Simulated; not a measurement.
# P2O8Gd2, a composed functional: a self-consistent calculation at fixed positions

Program: an electronic-structure code (development build), plane waves with its own PAW datasets. The cell is a known structure type with other elements put in, at an estimated volume. It was generated, and needn't be a real material.

## Input

Lengths are in Å, energies in eV and positions fractional. Keys for the starting density, mixing and convergence are left out.

```yaml
crystal:
  lattice:
    - [-3.42976359, 3.42976359, 3.00989442]
    - [3.42976359, -3.42976359, 3.00989442]
    - [3.42976359, 3.42976359, -3.00989442]
  atoms:
    - { symbol: P, position: [0.625, 0.375, 0.25] }
    - { symbol: P, position: [0.375, 0.625, 0.75] }
    - { symbol: O, position: [0.298, 0.234, 0.064] }
    - { symbol: O, position: [0.234, 0.67, 0.936] }
    - { symbol: O, position: [0.67, 0.234, 0.436] }
    - { symbol: O, position: [0.234, 0.298, 0.564] }
    - { symbol: O, position: [0.702, 0.766, 0.936] }
    - { symbol: O, position: [0.766, 0.702, 0.436] }
    - { symbol: O, position: [0.33, 0.766, 0.564] }
    - { symbol: O, position: [0.766, 0.33, 0.064] }
    - { symbol: Gd, position: [0.875, 0.125, 0.75] }
    - { symbol: Gd, position: [0.125, 0.875, 0.25] }
kpoints:
  mp_grid: { grid: [4, 4, 4], shift: [0.5, 0.5, 0.5] }
magnetization:
  spin_polarized: false
scf:
  occupations: { method: fermi_dirac, width: 0.0317 }
  lower_state_search: standard
hamiltonian:
  pseudopotentials: { kind: paw }
  xc: { exchange: r2scan, correlation: pbesol }
basis:
  ecutwfc: 500
```

## Result

- Free energy: -24797.8928 eV per cell, -2066.4911 eV per atom (its zero depends on the PAW datasets)
- Energy extrapolated to zero smearing: -24797.8562 eV per cell
- Valence electrons: 94
- k-points at the start of the run: 32 (the crystal's symmetry wasn't imposed)
- Spin: not polarised

Electrons near each atom are the smooth valence density's integral over a sphere (radii in Å: P 1.39, O 0.95, Gd 1.40). The spheres may overlap, only waves up to 11 Å⁻¹ are summed, and the values aren't ionic charges.

| Atom | Electrons |
|---|---|
| P 1 | 9.92 |
| P 2 | 9.92 |
| O 3 | 5.99 |
| O 4 | 5.99 |
| O 5 | 5.99 |
| O 6 | 5.99 |
| O 7 | 5.99 |
| O 8 | 5.99 |
| O 9 | 5.99 |
| O 10 | 5.99 |
| Gd 11 | 15.78 |
| Gd 12 | 15.78 |

Long-wave Fourier components of the smooth valence density, as its integral over the cell times exp(-iG·r), in electrons:

| h k l | d, Å | Re | Im |
|---|---|---|---|
| 0 0 1 | 4.850 | -0.02 | 0.00 |
| 0 1 0 | 4.525 | 8.92 | 0.00 |
| 0 1 -1 | 4.525 | -8.92 | 0.00 |
| 1 0 0 | 4.525 | 8.90 | 0.00 |
| 1 0 -1 | 4.525 | 8.90 | 0.00 |
| 1 -1 1 | 3.430 | -32.8 | 0.00 |
| 1 -1 -1 | 3.430 | 32.8 | 0.00 |
| 0 1 1 | 2.733 | 4.07 | 0.00 |
| 0 1 -2 | 2.733 | -4.07 | 0.00 |
| 1 0 1 | 2.733 | -4.09 | 0.00 |
| 1 0 -2 | 2.733 | -4.09 | 0.00 |
| 1 -2 0 | 2.733 | -4.07 | 0.00 |
| 1 -2 1 | 2.733 | -4.07 | 0.00 |
| 2 -1 0 | 2.733 | -4.08 | 0.00 |

This state isn't known to be the ground state.
